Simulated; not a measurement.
# O4Rb2Sm2, a composed functional: a self-consistent calculation at fixed positions

Program: an electronic-structure code (development build), plane waves with its own PAW datasets. The cell is a slab in vacuum. It was generated, and needn't be a real material.

## Input

Lengths are in Å, energies in eV and positions fractional. Keys for the starting density, mixing and convergence are left out.

```yaml
crystal:
  lattice:
    - [3.568991, 0.0, 0.0]
    - [1.806383, 6.695854, 0.0]
    - [0.0, 0.0, 18.285019]
  atoms:
    - { symbol: O, position: [0.539697, 0.613027, 0.097134] }
    - { symbol: O, position: [0.056099, 0.563683, 0.263086] }
    - { symbol: O, position: [0.17315, 0.32921, 0.021503] }
    - { symbol: O, position: [0.690943, 0.26006, 0.191036] }
    - { symbol: Rb, position: [0.806533, 0.97619, 0.064509] }
    - { symbol: Rb, position: [0.36507, 0.907565, 0.230042] }
    - { symbol: Sm, position: [0.083262, 0.440904, 0.145806] }
    - { symbol: Sm, position: [0.613667, 0.3768, 0.315542] }
kpoints:
  mp_grid: { grid: [5, 3, 1], shift: [0.0, 0.5, 0.0] }
magnetization:
  spin_polarized: false
scf:
  occupations: { method: fermi_dirac }
  lower_state_search: "off"
hamiltonian:
  pseudopotentials: { kind: paw }
  xc: { exchange: { rpw86: 0.21, slater: 0.79 }, correlation: pbe }
basis:
  ecutwfc: 420
```

## Result

- Free energy: -24628.9826 eV per cell, -3078.6228 eV per atom (its zero depends on the PAW datasets)
- Energy extrapolated to zero smearing: -24628.2381 eV per cell
- Valence electrons: 74
- k-points at the start of the run: 8
- Spin: not polarised

Electrons near each atom are the smooth valence density's integral over a sphere (radii in Å: O 0.95, Rb 1.40, Sm 1.40). The spheres may overlap, only waves up to 11 Å⁻¹ are summed, and the values aren't ionic charges.

| Atom | Electrons |
|---|---|
| O 1 | 5.47 |
| O 2 | 5.56 |
| O 3 | 5.29 |
| O 4 | 5.56 |
| Rb 5 | 7.45 |
| Rb 6 | 7.46 |
| Sm 7 | 13.85 |
| Sm 8 | 13.75 |

Long-wave Fourier components of the smooth valence density, as the integral over the cell of the density times exp(-iG·r), in electrons:

| h k l | d, Å | Re | Im |
|---|---|---|---|
| 0 0 1 | 18.285 | 25.0 | -54.6 |
| 0 0 2 | 9.143 | -18.4 | -21.4 |
| 0 1 0 | 6.696 | -22.1 | -14.3 |
| 0 1 1 | 6.287 | -12.5 | 16.4 |
| 0 1 -1 | 6.287 | 7.02 | -20.4 |
| 0 0 3 | 6.095 | 0.23 | -0.37 |
| 0 1 2 | 5.402 | 11.4 | 5.47 |
| 0 1 -2 | 5.402 | 7.91 | 0.10 |
| 0 0 4 | 4.571 | 0.20 | -11.8 |
| 0 1 3 | 4.507 | 0.86 | -4.38 |
| 0 1 -3 | 4.507 | -0.77 | -5.02 |
| 0 1 4 | 3.775 | 8.45 | 5.82 |
| 0 1 -4 | 3.775 | 9.40 | -3.07 |
| 0 0 5 | 3.657 | -8.06 | -0.71 |

This state isn't known to be the ground state. Spin polarisation was switched off, and a magnetic state may lie much lower.
